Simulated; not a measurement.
# CaAu, PBE: a self-consistent calculation at fixed positions

Program: an electronic-structure code (development build), plane waves with its own PAW datasets. The system is an isolated atom, molecule or cluster in a periodic box.

## Input

Lengths are in Å, energies in eV and positions fractional. Keys for the starting density, mixing and convergence are left out.

```yaml
crystal:
  lattice:
    - [6.024763, 0.0, 0.0]
    - [0.0, 12.073706, 0.0]
    - [0.0, 0.0, 8.39562]
  atoms:
    - { symbol: Ca, position: [0.783679, 0.630892, 0.595754] }
    - { symbol: Au, position: [0.664435, 0.955108, 0.664937] }
kpoints:
  mp_grid: { grid: [1, 1, 1], shift: [0.0, 0.0, 0.0] }
magnetization:
  spin_polarized: false
scf:
  occupations: { method: fermi_dirac }
  lower_state_search: "off"
hamiltonian:
  pseudopotentials: { kind: paw }
  xc: pbe
basis:
  ecutwfc: 420
```

## Result

- Free energy: -14962.8781 eV per cell, -7481.4391 eV per atom (its zero depends on the PAW datasets)
- Energy extrapolated to zero smearing: -14962.8078 eV per cell
- Valence electrons: 29
- k-points at the start of the run: 1
- Spin: not polarised

Electrons near each atom are the smooth valence density's integral over a sphere (radii in Å: Ca 1.40, Au 1.40). The spheres may overlap, only waves up to 11 Å⁻¹ are summed, and the values aren't ionic charges.

| Atom | Electrons |
|---|---|
| Ca 1 | 8.15 |
| Au 2 | 17.61 |

Long-wave Fourier components of the smooth valence density, as its integral over the cell times exp(-iG·r), in electrons:

| h k l | d, Å | Re | Im |
|---|---|---|---|
| 0 1 0 | 12.074 | 11.7 | 12.0 |
| 0 0 1 | 8.396 | -16.3 | 20.4 |
| 0 1 1 | 6.893 | -11.5 | 3.64 |
| 0 1 -1 | 6.893 | 3.83 | -18.7 |
| 0 2 0 | 6.037 | 13.6 | 1.18 |
| 1 0 0 | 6.025 | -6.98 | 22.1 |
| 1 1 0 | 5.391 | -18.4 | 7.25 |
| 1 -1 0 | 5.391 | 0.28 | 9.67 |
| 0 2 1 | 4.901 | -9.51 | 12.8 |
| 0 2 -1 | 4.901 | -3.18 | -9.36 |
| 1 0 1 | 4.895 | -12.8 | -18.8 |
| 1 0 -1 | 4.895 | 18.5 | -6.69 |
| 1 1 1 | 4.536 | 3.79 | -15.4 |
| 1 1 -1 | 4.536 | 17.6 | 10.7 |

This state isn't known to be the ground state.
